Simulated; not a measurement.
# Fe2Si8, a composed functional: a self-consistent calculation at fixed positions

Program: an electronic-structure code (development build), plane waves with its own PAW datasets. The cell is a known structure type with other elements put in, at an estimated volume. It was generated, and needn't be a real material.

## Input

Lengths are in Å, energies in eV and positions fractional. Keys for the starting density, mixing and convergence are left out.

```yaml
crystal:
  lattice:
    - [5.775393, 0.0, 0.0]
    - [0.0, 6.682962, 0.0]
    - [0.0, 0.0, 3.78303]
  atoms:
    - { symbol: Fe, position: [0.0, 0.0, 0.0] }
    - { symbol: Fe, position: [0.5, 0.5, 0.5] }
    - { symbol: Si, position: [0.2487, 0.3123, 0.0] }
    - { symbol: Si, position: [0.7513, 0.6877, 0.0] }
    - { symbol: Si, position: [0.7487, 0.1877, 0.5] }
    - { symbol: Si, position: [0.2513, 0.8123, 0.5] }
    - { symbol: Si, position: [0.3411, 0.1263, 0.5] }
    - { symbol: Si, position: [0.6589, 0.8737, 0.5] }
    - { symbol: Si, position: [0.8411, 0.3737, 0.0] }
    - { symbol: Si, position: [0.1589, 0.6263, 0.0] }
kpoints:
  mp_grid: { grid: [3, 3, 5], shift: [0.0, 0.0, 0.5] }
magnetization:
  spin_polarized: false
scf:
  occupations: { method: fermi_dirac, width: 0.0181 }
  lower_state_search: "off"
hamiltonian:
  pseudopotentials: { kind: paw }
  xc: { exchange: { rpbe: 0.29, rpw86: 0.71 }, correlation: pbe }
basis:
  ecutwfc: 420
```

## Result

- Free energy: -14154.0363 eV per cell, -1415.4036 eV per atom (its zero depends on the PAW datasets)
- Energy extrapolated to zero smearing: -14154.0292 eV per cell
- Valence electrons: 64
- k-points at the start of the run: 12
- Spin: not polarised

Electrons near each atom are the smooth valence density's integral over a sphere (radii in Å: Fe 1.40, Si 1.40). The spheres may overlap, only waves up to 11 Å⁻¹ are summed, and the values aren't ionic charges.

| Atom | Electrons |
|---|---|
| Fe 1 | 15.70 |
| Fe 2 | 15.70 |
| Si 3 | 3.91 |
| Si 4 | 3.91 |
| Si 5 | 3.91 |
| Si 6 | 3.91 |
| Si 7 | 3.90 |
| Si 8 | 3.90 |
| Si 9 | 3.90 |
| Si 10 | 3.90 |

Long-wave Fourier components of the smooth valence density, as its integral over the cell times exp(-iG·r), in electrons:

| h k l | d, Å | Re | Im |
|---|---|---|---|
| 1 1 0 | 4.370 | 23.7 | 0.00 |
| 1 -1 0 | 4.370 | 23.7 | 0.00 |
| 0 2 0 | 3.341 | 20.2 | 0.00 |
| 0 1 1 | 3.292 | 18.1 | 0.00 |
| 0 1 -1 | 3.292 | 18.1 | 0.00 |
| 1 0 1 | 3.165 | 26.6 | 0.00 |
| 1 0 -1 | 3.165 | 26.6 | 0.00 |
| 1 2 0 | 2.892 | -0.48 | 0.00 |
| 1 -2 0 | 2.892 | 0.48 | 0.00 |
| 2 0 0 | 2.888 | 16.8 | 0.00 |
| 1 1 1 | 2.860 | -1.30 | 0.00 |
| 1 1 -1 | 2.860 | -1.30 | 0.00 |
| 1 -1 1 | 2.860 | 1.30 | 0.00 |
| 1 -1 -1 | 2.860 | 1.30 | 0.00 |

This state isn't known to be the ground state.
